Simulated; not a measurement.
# O6Ba2YRu, BLYP: a self-consistent calculation at fixed positions

Program: an electronic-structure code (development build), plane waves with its own PAW datasets. The cell is strained, with displaced atoms. It was generated, and needn't be a real material.

## Input

Lengths are in Å, energies in eV and positions fractional. Keys for the starting density, mixing and convergence are left out.

```yaml
crystal:
  lattice:
    - [-0.008547, 4.062684, 4.047162]
    - [4.048855, -0.006958, 4.045572]
    - [4.048658, 4.060898, -0.006761]
  atoms:
    - { symbol: O, position: [0.711856, 0.26125, 0.265367] }
    - { symbol: O, position: [0.244367, 0.74603, 0.263478] }
    - { symbol: O, position: [0.239056, 0.748068, 0.75196] }
    - { symbol: O, position: [0.736748, 0.277791, 0.72271] }
    - { symbol: O, position: [0.266682, 0.279007, 0.727904] }
    - { symbol: O, position: [0.754845, 0.717737, 0.265592] }
    - { symbol: Ba, position: [0.254734, 0.24578, 0.237352] }
    - { symbol: Ba, position: [0.757443, 0.724502, 0.765792] }
    - { symbol: "Y", position: [0.979574, 0.023599, 0.987258] }
    - { symbol: Ru, position: [0.510556, 0.523932, 0.483436] }
kpoints:
  mp_grid: { grid: [4, 4, 4], shift: [0.5, 0.0, 0.5] }
magnetization:
  spin_polarized: false
scf:
  occupations: { method: fermi_dirac, width: 0.0434 }
  lower_state_search: "off"
hamiltonian:
  pseudopotentials: { kind: paw }
  xc: blyp
basis:
  ecutwfc: 420
```

## Result

- Free energy: -25114.7241 eV per cell, -2511.4724 eV per atom (its zero depends on the PAW datasets)
- Energy extrapolated to zero smearing: -25114.6967 eV per cell
- Valence electrons: 83
- k-points at the start of the run: 32
- Spin: not polarised

Electrons near each atom are the smooth valence density's integral over a sphere (radii in Å: O 0.95, Ba 1.40, Y 1.40, Ru 1.40). The spheres may overlap, only waves up to 11 Å⁻¹ are summed, and the values aren't ionic charges.

| Atom | Electrons |
|---|---|
| O 1 | 5.76 |
| O 2 | 5.71 |
| O 3 | 5.74 |
| O 4 | 5.80 |
| O 5 | 5.73 |
| O 6 | 5.84 |
| Ba 7 | 7.44 |
| Ba 8 | 7.44 |
| Y 9 | 9.60 |
| Ru 10 | 16.24 |

Long-wave Fourier components of the smooth valence density, as its integral over the cell times exp(-iG·r), in electrons:

| h k l | d, Å | Re | Im |
|---|---|---|---|
| 1 0 0 | 4.688 | -6.23 | 1.57 |
| 0 1 0 | 4.686 | -9.09 | 0.68 |
| 0 0 1 | 4.685 | -6.71 | -0.69 |
| 1 1 1 | 4.675 | -6.78 | 1.78 |
| 1 0 1 | 4.065 | 18.4 | 1.91 |
| 0 1 1 | 4.053 | 18.4 | -1.05 |
| 1 1 0 | 4.050 | 18.5 | -1.51 |
| 1 -1 0 | 2.873 | 11.6 | -2.13 |
| 0 1 -1 | 2.871 | 11.8 | -1.47 |
| 1 0 -1 | 2.868 | 11.8 | -2.39 |
| 2 1 1 | 2.867 | 11.4 | 1.50 |
| 1 1 2 | 2.867 | 11.6 | -0.05 |
| 1 2 1 | 2.862 | 11.6 | -2.50 |
| 1 -1 1 | 2.452 | -3.79 | 0.26 |

This state isn't known to be the ground state.
